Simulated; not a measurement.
# Cl2Mg, B3LYP: a self-consistent calculation at fixed positions

Program: an electronic-structure code (development build), plane waves with its own PAW datasets. The cell is a known structure type with other elements put in, then strained and with its atoms displaced. It was generated, and needn't be a real material.

## Input

Lengths are in Å, energies in eV and positions fractional. Keys for the starting density, mixing and convergence are left out.

```yaml
crystal:
  lattice:
    - [3.676106, 0.004582, -0.000712]
    - [-1.834085, 3.165082, 0.000503]
    - [-0.00116, 0.000276, 5.966383]
  atoms:
    - { symbol: Cl, position: [0.388862, 0.629903, 0.197867] }
    - { symbol: Cl, position: [0.654217, 0.332421, 0.751282] }
    - { symbol: Mg, position: [0.020661, 0.00222, 0.007838] }
kpoints:
  mp_grid: { grid: [4, 4, 2], shift: [0, 0, 0] }
magnetization:
  spin_polarized: false
scf:
  occupations: { method: fermi_dirac, width: 0.0143 }
hamiltonian:
  pseudopotentials: { kind: paw }
  xc: b3lyp
basis:
  ecutwfc: 420
```

## Result

The hybrid ran on the mesh above. Its free energy and density were then corrected to a 6×6×3 mesh, by adding the change that a BLYP run showed between the two meshes.

- Free energy: -4102.8671 eV per cell, -1367.6224 eV per atom (its zero depends on the PAW datasets)
- Valence electrons: 24
- k-points at the start of the run: 20
- Spin: not polarised

Electrons near each atom are the smooth valence density's integral over a sphere (radii in Å: Cl 1.28, Mg 1.40). The spheres may overlap, only waves up to 11 Å⁻¹ are summed, and the values aren't ionic charges.

| Atom | Electrons |
|---|---|
| Cl 1 | 6.35 |
| Cl 2 | 6.27 |
| Mg 3 | 9.10 |

Long-wave Fourier components of the smooth valence density, as its integral over the cell times exp(-iG·r), in electrons:

| h k l | d, Å | Re | Im |
|---|---|---|---|
| 0 0 1 | 5.966 | 10.7 | -0.02 |
| 1 0 0 | 3.183 | 1.99 | -0.24 |
| 1 -1 0 | 3.176 | 5.73 | -0.44 |
| 0 1 0 | 3.167 | 2.66 | -0.64 |
| 0 0 2 | 2.983 | 0.81 | -2.77 |
| 1 0 -1 | 2.809 | 10.6 | -1.70 |
| 1 0 1 | 2.808 | 1.27 | -1.35 |
| 1 -1 -1 | 2.804 | 0.98 | 2.14 |
| 1 -1 1 | 2.803 | 12.7 | -1.69 |
| 0 1 1 | 2.798 | 11.0 | 0.78 |
| 0 1 -1 | 2.797 | 1.10 | 0.45 |
| 1 0 -2 | 2.177 | 9.04 | -1.60 |
| 1 0 2 | 2.176 | 7.20 | -1.12 |
| 1 -1 -2 | 2.175 | 5.47 | 0.27 |

This state isn't known to be the ground state.
